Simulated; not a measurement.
# Tl3SbS3, PBE: a self-consistent calculation at fixed positions

Program: an electronic-structure code (development build), plane waves with its own PAW datasets. The cell is a known structure type with other elements put in, then strained and with its atoms displaced. It was generated, and needn't be a real material.

## Input

Lengths are in Å, energies in eV and positions fractional. Keys for the starting density, mixing and convergence are left out.

```yaml
crystal:
  lattice:
    - [6.258462, 0.234687, 0.10357]
    - [-1.485669, 5.960686, 0.101054]
    - [-1.704078, -2.211943, 5.457926]
  atoms:
    - { symbol: Tl, position: [0.935347, 0.989649, 0.585887] }
    - { symbol: Tl, position: [0.586701, 0.022293, 0.002014] }
    - { symbol: Tl, position: [0.957958, 0.6319, 0.96715] }
    - { symbol: Sb, position: [0.441692, 0.445255, 0.429305] }
    - { symbol: S, position: [0.421604, 0.440511, 0.057786] }
    - { symbol: S, position: [0.064309, 0.416215, 0.456504] }
    - { symbol: S, position: [0.459713, 0.09723, 0.454923] }
kpoints:
  mp_grid: { grid: [3, 3, 3], shift: [0.5, 0.5, 0.0] }
magnetization:
  spin_polarized: false
scf:
  occupations: { method: fermi_dirac }
  lower_state_search: "off"
hamiltonian:
  pseudopotentials: { kind: paw }
  xc: pbe
basis:
  ecutwfc: 420
```

## Result

- Free energy: -43524.3625 eV per cell, -6217.7661 eV per atom (its zero depends on the PAW datasets)
- Energy extrapolated to zero smearing: -43524.3597 eV per cell
- Valence electrons: 72
- k-points at the start of the run: 14
- Spin: not polarised

Electrons near each atom are the smooth valence density's integral over a sphere (radii in Å: Tl 1.40, Sb 1.40, S 1.32). The spheres may overlap, only waves up to 11 Å⁻¹ are summed, and the values aren't ionic charges.

| Atom | Electrons |
|---|---|
| Tl 1 | 11.14 |
| Tl 2 | 11.16 |
| Tl 3 | 11.11 |
| Sb 4 | 13.46 |
| S 5 | 5.38 |
| S 6 | 5.27 |
| S 7 | 5.42 |

Long-wave Fourier components of the smooth valence density, as the integral over the cell of the density times exp(-iG·r), in electrons:

| h k l | d, Å | Re | Im |
|---|---|---|---|
| 1 0 0 | 5.739 | -5.41 | 2.54 |
| 0 1 0 | 5.643 | -2.68 | -4.15 |
| 0 0 1 | 5.529 | -4.30 | -2.25 |
| 1 0 -1 | 4.944 | 5.38 | -4.05 |
| 0 1 -1 | 4.881 | 6.68 | 2.01 |
| 1 -1 0 | 4.815 | 6.37 | -0.55 |
| 1 1 -1 | 3.813 | -19.5 | 2.09 |
| 1 -1 -1 | 3.631 | -20.0 | -5.20 |
| 1 -1 1 | 3.631 | -19.3 | -7.11 |
| 1 1 0 | 3.527 | -2.73 | 22.7 |
| 1 0 1 | 3.425 | -4.41 | 17.4 |
| 0 1 1 | 3.405 | -2.79 | 17.0 |
| 2 0 -1 | 3.018 | -3.53 | -8.73 |
| 0 2 -1 | 2.961 | -10.0 | -11.4 |

This state isn't known to be the ground state.
